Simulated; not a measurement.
# Ti2Ge2Sm2, r2SCAN: a self-consistent calculation at fixed positions

Program: an electronic-structure code (development build), plane waves with its own PAW datasets. The cell is disordered. It was generated, and needn't be a real material.

## Input

Lengths are in Å, energies in eV and positions fractional. Keys for the starting density, mixing and convergence are left out.

```yaml
crystal:
  lattice:
    - [5.236625, -0.40456, -0.742802]
    - [0.595645, 5.405451, 0.661566]
    - [0.099324, 0.710157, 5.233732]
  atoms:
    - { symbol: Ti, position: [0.068754, 0.466853, 0.389357] }
    - { symbol: Ti, position: [0.589946, 0.588454, 0.55891] }
    - { symbol: Ge, position: [0.596119, 0.138001, 0.465614] }
    - { symbol: Ge, position: [0.989089, 0.392859, 0.91141] }
    - { symbol: Sm, position: [0.691169, 0.94981, 0.030489] }
    - { symbol: Sm, position: [0.141178, 0.896437, 0.668982] }
kpoints:
  mp_grid: { grid: [4, 4, 4], shift: [0.0, 0.5, 0.0] }
magnetization:
  spin_polarized: false
scf:
  occupations: { method: cold, width: 0.0355 }
hamiltonian:
  pseudopotentials: { kind: paw }
  xc: r2scan
basis:
  ecutwfc: 500
```

## Result

- Free energy: -30120.5480 eV per cell, -5020.0913 eV per atom (its zero depends on the PAW datasets)
- Energy extrapolated to zero smearing: -30120.5480 eV per cell
- Valence electrons: 84
- k-points at the start of the run: 32
- Spin: not polarised

Electrons near each atom are the smooth valence density's integral over a sphere (radii in Å: Ti 1.40, Ge 1.40, Sm 1.40). The spheres may overlap, only waves up to 11 Å⁻¹ are summed, and the values aren't ionic charges.

| Atom | Electrons |
|---|---|
| Ti 1 | 10.69 |
| Ti 2 | 10.75 |
| Ge 3 | 13.07 |
| Ge 4 | 13.05 |
| Sm 5 | 13.79 |
| Sm 6 | 13.81 |

Long-wave Fourier components of the smooth valence density, as its integral over the cell times exp(-iG·r), in electrons:

| h k l | d, Å | Re | Im |
|---|---|---|---|
| 0 1 0 | 5.291 | 2.25 | -2.12 |
| 1 0 0 | 5.253 | 6.24 | 10.9 |
| 0 0 1 | 5.059 | -12.2 | 9.50 |
| 0 1 1 | 4.246 | -1.04 | 1.78 |
| 1 0 -1 | 3.926 | 5.91 | 0.06 |
| 1 1 0 | 3.825 | -10.3 | 3.57 |
| 1 -1 0 | 3.637 | -17.9 | 8.14 |
| 1 -1 -1 | 3.432 | -10.3 | 13.6 |
| 1 0 1 | 3.415 | 17.1 | 12.2 |
| 0 1 -1 | 3.260 | 8.91 | -2.10 |
| 1 1 1 | 3.186 | -0.23 | 8.56 |
| 1 1 -1 | 2.933 | -23.5 | -12.8 |
| 0 2 0 | 2.646 | 17.5 | 8.46 |
| 0 2 1 | 2.642 | -7.28 | 19.5 |

This state isn't known to be the ground state.
